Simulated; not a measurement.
# Er4Rh12, LDA: a self-consistent calculation at fixed positions

Program: an electronic-structure code (development build), plane waves with its own PAW datasets. The cell is a known structure type with other elements put in, at an estimated volume. It was generated, and needn't be a real material.

## Input

Lengths are in Å, energies in eV and positions fractional. Keys for the starting density, mixing and convergence are left out.

```yaml
crystal:
  lattice:
    - [2.881005, 4.990042, 0.0]
    - [-2.881005, 4.990042, 0.0]
    - [0.0, 0.0, 9.481853]
  atoms:
    - { symbol: Er, position: [0.0, 0.0, 0.0] }
    - { symbol: Er, position: [0.0, 0.0, 0.5] }
    - { symbol: Er, position: [0.3333, 0.3334, 0.25] }
    - { symbol: Er, position: [0.6666, 0.6667, 0.75] }
    - { symbol: Rh, position: [0.833, 0.833, 0.25] }
    - { symbol: Rh, position: [0.167, 0.666, 0.75] }
    - { symbol: Rh, position: [0.334, 0.833, 0.25] }
    - { symbol: Rh, position: [0.167, 0.167, 0.75] }
    - { symbol: Rh, position: [0.833, 0.334, 0.25] }
    - { symbol: Rh, position: [0.666, 0.167, 0.75] }
    - { symbol: Rh, position: [0.5, 0.5, 0.0] }
    - { symbol: Rh, position: [0.5, 0.0, 0.5] }
    - { symbol: Rh, position: [0.0, 0.5, 0.0] }
    - { symbol: Rh, position: [0.5, 0.5, 0.5] }
    - { symbol: Rh, position: [0.5, 0.0, 0.0] }
    - { symbol: Rh, position: [0.0, 0.5, 0.5] }
kpoints:
  mp_grid: { grid: [4, 4, 2], shift: [0.0, 0.0, 0.0] }
magnetization:
  spin_polarized: false
scf:
  occupations: { method: fermi_dirac }
  lower_state_search: "off"
hamiltonian:
  pseudopotentials: { kind: paw }
  xc: lda
basis:
  ecutwfc: 420
```

## Result

- Free energy: -122794.5316 eV per cell, -7674.6582 eV per atom (its zero depends on the PAW datasets)
- Energy extrapolated to zero smearing: -122793.1990 eV per cell
- Valence electrons: 292
- k-points at the start of the run: 14
- Spin: not polarised

Electrons near each atom are the smooth valence density's integral over a sphere (radii in Å: Er 1.40, Rh 1.40). The spheres may overlap, only waves up to 11 Å⁻¹ are summed, and the values aren't ionic charges.

| Atom | Electrons |
|---|---|
| Er 1 | 20.24 |
| Er 2 | 20.24 |
| Er 3 | 20.24 |
| Er 4 | 20.24 |
| Rh 5 | 16.16 |
| Rh 6 | 16.15 |
| Rh 7 | 16.15 |
| Rh 8 | 16.16 |
| Rh 9 | 16.15 |
| Rh 10 | 16.15 |
| Rh 11 | 16.16 |
| Rh 12 | 16.15 |
| Rh 13 | 16.15 |
| Rh 14 | 16.16 |
| Rh 15 | 16.15 |
| Rh 16 | 16.15 |

Long-wave Fourier components of the smooth valence density, as the integral over the cell of the density times exp(-iG·r), in electrons:

| h k l | d, Å | Re | Im |
|---|---|---|---|
| 0 1 0 | 4.990 | 4.07 | 0.01 |
| 1 0 0 | 4.990 | 4.07 | -0.01 |
| 1 1 0 | 4.990 | 4.07 | 0.00 |
| 0 1 1 | 4.416 | -7.08 | 0.01 |
| 0 1 -1 | 4.416 | 7.08 | -0.01 |
| 1 0 1 | 4.416 | -7.08 | -0.01 |
| 1 0 -1 | 4.416 | 7.08 | 0.01 |
| 1 1 1 | 4.416 | 7.08 | 0.00 |
| 1 1 -1 | 4.416 | -7.08 | 0.00 |
| 0 1 2 | 3.437 | 11.9 | 0.00 |
| 0 1 -2 | 3.437 | 11.9 | 0.00 |
| 1 0 2 | 3.437 | 11.9 | 0.00 |
| 1 0 -2 | 3.437 | 11.9 | 0.00 |
| 1 1 2 | 3.437 | 11.9 | 0.00 |

This state isn't known to be the ground state. Spin polarisation was switched off, and a magnetic state may lie much lower.
